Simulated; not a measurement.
# ScO2Co, PBE: a self-consistent calculation at fixed positions

Program: an electronic-structure code (development build), plane waves with its own PAW datasets. The cell is a known structure type with other elements put in, at an estimated volume. It was generated, and needn't be a real material.

## Input

Lengths are in Å, energies in eV and positions fractional. Keys for the starting density, mixing and convergence are left out.

```yaml
crystal:
  lattice:
    - [1.58978223, 2.75357944, 0.0]
    - [-1.58978223, 2.75357944, 0.0]
    - [-1.58978223, 0.91785647, 5.63267075]
  atoms:
    - { symbol: Sc, position: [0.5, 0.0, 0.5] }
    - { symbol: O, position: [0.1052, 0.7896, 0.3156] }
    - { symbol: O, position: [0.8948, 0.2104, 0.6844] }
    - { symbol: Co, position: [0.0, 0.0, 0.0], spin: 3, spin_axis: [1.0, 0.0, 0.0] }
kpoints:
  mp_grid: { grid: [7, 7, 3], shift: [0.0, 0.0, 0.0] }
magnetization:
  noncollinear: true
  spin_orbit: false
  spin_spiral: { q: [0.0, 0.0, 0.0] }
scf:
  occupations: { method: gaussian, width: 0.1147 }
hamiltonian:
  pseudopotentials: { kind: paw }
  xc: pbe
basis:
  ecutwfc: 420
```

## Result

- Free energy: -8400.4672 eV per cell, -2100.1168 eV per atom (its zero depends on the PAW datasets)
- Energy extrapolated to zero smearing: -8400.4577 eV per cell
- Valence electrons: 40
- k-points at the start of the run: 44
- Spin: spinor wavefunctions

Electrons near each atom are the smooth valence density's integral over a sphere (radii in Å: Sc 1.40, O 0.95, Co 1.39). The spheres may overlap, only waves up to 11 Å⁻¹ are summed, and the values aren't ionic charges. The spin moments are the program's own, under a smooth weight round each atom that overlaps its neighbours', so an atom can show some of a neighbour's spin and they needn't add up to the total. Each is in the spiral's frame at its atom.

| Atom | Electrons | Spin moment (x, y, z), μB |
|---|---|---|
| Sc 1 | 10.09 | 0.00, 0.00, 0.00 |
| O 2 | 5.82 | 0.21, 0.00, 0.00 |
| O 3 | 5.82 | 0.21, 0.00, 0.00 |
| Co 4 | 17.12 | 1.85, 0.00, 0.00 |

Long-wave Fourier components of the smooth valence density, as its integral over the cell times exp(-iG·r), in electrons:

| h k l | d, Å | Re | Im |
|---|---|---|---|
| 0 0 1 | 5.633 | 1.92 | 0.00 |
| 0 0 2 | 2.816 | 12.4 | 0.00 |
| 1 1 0 | 2.718 | 12.7 | 0.00 |
| 0 1 1 | 2.718 | 12.7 | 0.00 |
| 1 0 0 | 2.718 | 12.7 | 0.00 |
| 1 0 -1 | 2.618 | 19.1 | 0.00 |
| 1 1 1 | 2.618 | 19.1 | 0.00 |
| 0 1 0 | 2.618 | 19.1 | 0.00 |
| 0 1 2 | 2.307 | 9.21 | 0.00 |
| 1 0 1 | 2.307 | 9.21 | 0.00 |
| 1 1 -1 | 2.307 | 9.21 | 0.00 |
| 0 1 -1 | 2.135 | -0.96 | 0.00 |
| 1 0 -2 | 2.135 | -0.96 | 0.00 |
| 1 1 2 | 2.135 | -0.96 | 0.00 |

This state isn't known to be the ground state.
